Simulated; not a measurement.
# Lu2Cl6, PBE: a self-consistent calculation at fixed positions

Program: an electronic-structure code (development build), plane waves with its own PAW datasets. The cell is a known structure type with other elements put in, then strained and with its atoms displaced. It was generated, and needn't be a real material.

## Input

Lengths are in Å, energies in eV and positions fractional. Keys for the starting density, mixing and convergence are left out.

```yaml
crystal:
  lattice:
    - [6.031066, 0.003707, -0.031332]
    - [0.003707, 6.063254, -0.004969]
    - [-0.031332, -0.004969, 6.034075]
  atoms:
    - { symbol: Lu, position: [0.989678, 0.012742, 0.031618] }
    - { symbol: Lu, position: [0.519181, 0.514493, 0.501062] }
    - { symbol: Cl, position: [0.247374, 0.014505, 0.510867] }
    - { symbol: Cl, position: [0.496442, 0.743799, 0.019041] }
    - { symbol: Cl, position: [0.744722, 0.984337, 0.493886] }
    - { symbol: Cl, position: [0.52031, 0.257412, 0.971535] }
    - { symbol: Cl, position: [0.992032, 0.518164, 0.753257] }
    - { symbol: Cl, position: [0.985811, 0.494012, 0.240482] }
kpoints:
  mp_grid: { grid: [3, 3, 3], shift: [0.5, 0.0, 0.5] }
magnetization:
  spin_polarized: false
scf:
  occupations: { method: fermi_dirac }
  lower_state_search: "off"
hamiltonian:
  pseudopotentials: { kind: paw }
  xc: pbe
basis:
  ecutwfc: 420
```

## Result

- Free energy: -35951.5752 eV per cell, -4493.9469 eV per atom (its zero depends on the PAW datasets)
- Energy extrapolated to zero smearing: -35951.5750 eV per cell
- Valence electrons: 92
- k-points at the start of the run: 14
- Spin: not polarised

Electrons near each atom are the smooth valence density's integral over a sphere (radii in Å: Lu 1.40, Cl 1.28). The spheres may overlap, only waves up to 11 Å⁻¹ are summed, and the values aren't ionic charges.

| Atom | Electrons |
|---|---|
| Lu 1 | 22.27 |
| Lu 2 | 22.27 |
| Cl 3 | 6.13 |
| Cl 4 | 6.13 |
| Cl 5 | 6.14 |
| Cl 6 | 6.13 |
| Cl 7 | 6.13 |
| Cl 8 | 6.14 |

Long-wave Fourier components of the smooth valence density, as the integral over the cell of the density times exp(-iG·r), in electrons:

| h k l | d, Å | Re | Im |
|---|---|---|---|
| 0 1 0 | 6.063 | -0.50 | 0.75 |
| 0 0 1 | 6.034 | -0.09 | -3.63 |
| 1 0 0 | 6.031 | 0.04 | 5.54 |
| 1 0 -1 | 4.288 | 28.7 | 3.74 |
| 0 1 -1 | 4.280 | 27.7 | 0.57 |
| 1 1 0 | 4.278 | 29.2 | -4.95 |
| 0 1 1 | 4.273 | 28.6 | -7.32 |
| 1 -1 0 | 4.273 | 29.9 | 1.20 |
| 1 0 1 | 4.244 | 30.3 | -4.83 |
| 1 1 -1 | 3.504 | 3.31 | 6.98 |
| 1 -1 -1 | 3.498 | -4.73 | 6.67 |
| 1 -1 1 | 3.477 | 0.85 | -0.32 |
| 1 1 1 | 3.476 | -0.08 | 0.07 |
| 0 2 0 | 3.032 | 40.7 | -6.28 |

This state isn't known to be the ground state.
